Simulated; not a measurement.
# Pb4Nd2, a composed functional: a self-consistent calculation at fixed positions

Program: an electronic-structure code (development build), plane waves with its own PAW datasets. The cell is a known structure type with other elements put in, then strained and with its atoms displaced. It was generated, and needn't be a real material.

## Input

Lengths are in Å, energies in eV and positions fractional. Keys for the starting density, mixing and convergence are left out.

```yaml
crystal:
  lattice:
    - [4.647251, 0.00559, -0.000851]
    - [2.313515, -8.337211, -0.001576]
    - [0.000833, -0.000622, -4.532937]
  atoms:
    - { symbol: Pb, position: [0.426549, 0.141441, 0.739603] }
    - { symbol: Pb, position: [0.577438, 0.864275, 0.239959] }
    - { symbol: Nd, position: [0.101232, 0.792248, 0.704658] }
    - { symbol: Nd, position: [0.886048, 0.20694, 0.246522] }
    - { symbol: Pb, position: [0.723591, 0.512654, 0.742067] }
    - { symbol: Pb, position: [0.288215, 0.48999, 0.259801] }
kpoints:
  mp_grid: { grid: [4, 2, 4], shift: [0.0, 0.5, 0.0] }
magnetization:
  spin_polarized: false
scf:
  occupations: { method: fermi_dirac }
  lower_state_search: "off"
hamiltonian:
  pseudopotentials: { kind: paw }
  xc: { exchange: { b88: 0.31, rpbe: 0.69 }, correlation: pbe }
basis:
  ecutwfc: 420
```

## Result

- Free energy: -62413.0825 eV per cell, -10402.1804 eV per atom (its zero depends on the PAW datasets)
- Energy extrapolated to zero smearing: -62412.4720 eV per cell
- Valence electrons: 84
- k-points at the start of the run: 16
- Spin: not polarised

Electrons near each atom are the smooth valence density's integral over a sphere (radii in Å: Pb 1.40, Nd 1.40). The spheres may overlap, only waves up to 11 Å⁻¹ are summed, and the values aren't ionic charges.

| Atom | Electrons |
|---|---|
| Pb 1 | 12.11 |
| Pb 2 | 12.11 |
| Nd 3 | 11.54 |
| Nd 4 | 11.53 |
| Pb 5 | 12.11 |
| Pb 6 | 12.12 |

Long-wave Fourier components of the smooth valence density, as its integral over the cell times exp(-iG·r), in electrons:

| h k l | d, Å | Re | Im |
|---|---|---|---|
| 0 1 0 | 8.340 | -2.41 | -0.07 |
| 0 0 1 | 4.533 | -3.70 | -0.39 |
| 1 0 0 | 4.479 | -7.60 | 0.99 |
| 1 1 0 | 4.474 | -0.82 | 1.13 |
| 0 2 0 | 4.170 | 0.47 | -0.29 |
| 0 1 1 | 3.983 | -2.72 | -2.03 |
| 0 1 -1 | 3.982 | 3.67 | -1.24 |
| 1 -1 0 | 3.570 | -5.47 | -0.40 |
| 1 2 0 | 3.562 | -11.8 | 0.05 |
| 1 0 1 | 3.187 | -1.03 | 2.45 |
| 1 0 -1 | 3.186 | -1.52 | 1.21 |
| 1 1 1 | 3.185 | 0.11 | -2.90 |
| 1 1 -1 | 3.183 | -3.19 | -0.69 |
| 0 2 1 | 3.069 | 11.3 | -0.41 |

This state isn't known to be the ground state.
